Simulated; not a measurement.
# O6Sr4Cu2, r2SCAN +U: a self-consistent calculation at fixed positions

Program: an electronic-structure code (development build), plane waves with its own PAW datasets. The cell matches entry 1530992 of the Crystallography Open Database, at 1.044 times its volume per atom.

## Input

Lengths are in Å, energies in eV and positions fractional. Keys for the starting density, mixing and convergence are left out.

```yaml
crystal:
  lattice:
    - [0.0, 3.97231083, 0.0]
    - [6.44974288, -1.98615542, 1.77683282]
    - [-12.89948575, 0.0, 3.55366565]
  atoms:
    - { symbol: O, position: [0.0, 0.0, 0.0] }
    - { symbol: O, position: [0.5, 0.0, 0.5] }
    - { symbol: Sr, position: [0.17605, 0.3521, 0.32395] }
    - { symbol: Sr, position: [0.67605, 0.3521, 0.82395] }
    - { symbol: Sr, position: [0.32395, 0.6479, 0.17605] }
    - { symbol: Sr, position: [0.82395, 0.6479, 0.67605] }
    - { symbol: Cu, position: [0.0, 0.0, 0.5] }
    - { symbol: Cu, position: [0.5, 0.0, 0.0] }
    - { symbol: O, position: [0.07735, 0.1547, 0.42265] }
    - { symbol: O, position: [0.57735, 0.1547, 0.92265] }
    - { symbol: O, position: [0.42265, 0.8453, 0.07735] }
    - { symbol: O, position: [0.92265, 0.8453, 0.57735] }
kpoints:
  mp_grid: { grid: [5, 5, 3], shift: [0.0, 0.5, 0.0] }
magnetization:
  spin_polarized: true
scf:
  occupations: { method: fermi_dirac, width: 0.0435 }
hamiltonian:
  pseudopotentials: { kind: paw }
  xc: r2scan
  hubbard: { projectors: atomic, sites: [{ species: Cu, l: d, u_eff: 1.3 }] }
basis:
  ecutwfc: 500
```

## Result

- Free energy: -30905.8452 eV per cell, -2575.4871 eV per atom (its zero depends on the PAW datasets)
- Energy extrapolated to zero smearing: -30905.8346 eV per cell
- Valence electrons: 114
- k-points at the start of the run: 24
- Spin: collinear
- Total spin moment of the cell: about 0.4 μB

Electrons near each atom are the smooth valence density's integral over a sphere (radii in Å: O 0.95, Sr 1.40, Cu 1.40). The spheres may overlap, only waves up to 11 Å⁻¹ are summed, and the values aren't ionic charges. The spin moments are the program's own, from other spheres that don't overlap.

| Atom | Electrons | Spin moment, μB |
|---|---|---|
| O 1 | 5.67 | 0.03 |
| O 2 | 5.67 | 0.03 |
| Sr 3 | 8.09 | 0.00 |
| Sr 4 | 8.09 | 0.00 |
| Sr 5 | 8.09 | 0.00 |
| Sr 6 | 8.09 | 0.00 |
| Cu 7 | 18.93 | 0.13 |
| Cu 8 | 18.93 | 0.13 |
| O 9 | 5.64 | 0.02 |
| O 10 | 5.64 | 0.02 |
| O 11 | 5.64 | 0.02 |
| O 12 | 5.64 | 0.02 |

Long-wave Fourier components of the smooth valence density, as its integral over the cell times exp(-iG·r), in electrons:

| h k l | d, Å | Re | Im |
|---|---|---|---|
| 0 1 -2 | 6.450 | 29.3 | 0.00 |
| 1 0 -1 | 3.796 | -18.7 | 0.00 |
| 1 -1 1 | 3.796 | -18.7 | 0.00 |
| 0 1 0 | 3.426 | 38.7 | 0.00 |
| 0 0 2 | 3.426 | 38.7 | 0.00 |
| 0 2 -4 | 3.225 | 8.09 | 0.00 |
| 1 1 -3 | 2.918 | -19.0 | 0.00 |
| 1 -2 3 | 2.918 | -19.0 | 0.00 |
| 0 2 -2 | 2.739 | 35.2 | 0.00 |
| 0 1 -4 | 2.739 | 35.2 | 0.00 |
| 1 0 1 | 2.648 | -51.5 | 0.00 |
| 1 -1 -1 | 2.648 | -51.5 | 0.00 |
| 1 1 -1 | 2.450 | -8.70 | 0.00 |
| 1 -2 1 | 2.450 | -8.70 | 0.00 |

This state isn't known to be the ground state.
